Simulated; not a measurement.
# Sb2P2O10, a composed functional: a self-consistent calculation at fixed positions

Program: an electronic-structure code (development build), plane waves with its own PAW datasets. The cell is a slab in vacuum. It was generated, and needn't be a real material.

## Input

Lengths are in Å, energies in eV and positions fractional. Keys for the starting density, mixing and convergence are left out.

```yaml
crystal:
  lattice:
    - [7.346983, 0.0, 0.0]
    - [0.204373, -8.163686, 0.0]
    - [0.0, 0.0, 19.62843099]
  atoms:
    - { symbol: Sb, position: [0.183441, 0.537593, 0.56695469] }
    - { symbol: Sb, position: [0.689152, 0.534673, 0.56506575] }
    - { symbol: P, position: [0.926881, 0.20181, 0.56441161] }
    - { symbol: P, position: [0.434409, 0.873108, 0.56364766] }
    - { symbol: O, position: [0.389284, 0.269924, 0.43535691] }
    - { symbol: O, position: [0.271626, 0.762757, 0.53607197] }
    - { symbol: O, position: [0.774586, 0.315372, 0.53532461] }
    - { symbol: O, position: [0.887113, 0.818534, 0.43304531] }
    - { symbol: O, position: [0.657583, 0.599603, 0.46289942] }
    - { symbol: O, position: [0.009109, 0.097396, 0.50696838] }
    - { symbol: O, position: [0.516243, 0.982329, 0.50909275] }
    - { symbol: O, position: [0.156593, 0.486383, 0.46423851] }
    - { symbol: O, position: [0.932573, 0.629808, 0.56275178] }
    - { symbol: O, position: [0.435356, 0.447214, 0.5646107] }
kpoints:
  mp_grid: { grid: [3, 3, 1], shift: [0.0, 0.0, 0.0] }
magnetization:
  spin_polarized: false
scf:
  occupations: { method: fermi_dirac }
  lower_state_search: "off"
hamiltonian:
  pseudopotentials: { kind: paw }
  xc: { exchange: r2scan, correlation: pbe }
efield:
  axis: 3
  dipole_correction: true
  amplitude: -0.181
basis:
  ecutwfc: 500
```

## Result

- Free energy: -20171.6686 eV per cell, -1440.8335 eV per atom (its zero depends on the PAW datasets)
- Energy extrapolated to zero smearing: -20171.3708 eV per cell
- Valence electrons: 100
- k-points at the start of the run: 5
- Spin: not polarised

Electrons near each atom are the smooth valence density's integral over a sphere (radii in Å: Sb 1.40, P 1.39, O 0.95). The spheres may overlap, only waves up to 11 Å⁻¹ are summed, and the values aren't ionic charges.

| Atom | Electrons |
|---|---|
| Sb 1 | 13.33 |
| Sb 2 | 13.36 |
| P 3 | 6.77 |
| P 4 | 6.45 |
| O 5 | 5.02 |
| O 6 | 5.82 |
| O 7 | 5.93 |
| O 8 | 5.01 |
| O 9 | 5.32 |
| O 10 | 5.72 |
| O 11 | 5.72 |
| O 12 | 5.32 |
| O 13 | 5.71 |
| O 14 | 5.68 |

Long-wave Fourier components of the smooth valence density, as the integral over the cell of the density times exp(-iG·r), in electrons:

| h k l | d, Å | Re | Im |
|---|---|---|---|
| 0 0 1 | 19.628 | -93.0 | 15.8 |
| 0 0 2 | 9.814 | 73.8 | -27.6 |
| 0 1 0 | 8.164 | -31.6 | 7.58 |
| 0 1 1 | 7.538 | 26.1 | -17.5 |
| 0 1 -1 | 7.538 | 30.8 | 3.81 |
| 1 0 0 | 7.345 | 0.42 | 0.74 |
| 1 0 1 | 6.879 | -0.27 | -0.67 |
| 1 0 -1 | 6.879 | -0.47 | -0.80 |
| 0 0 3 | 6.543 | -47.5 | 33.0 |
| 0 1 2 | 6.276 | -15.8 | 23.3 |
| 0 1 -2 | 6.276 | -24.0 | -13.8 |
| 1 0 2 | 5.880 | 0.12 | 0.59 |
| 1 0 -2 | 5.880 | 0.36 | 0.81 |
| 1 1 0 | 5.529 | 0.64 | 1.02 |

This state isn't known to be the ground state.
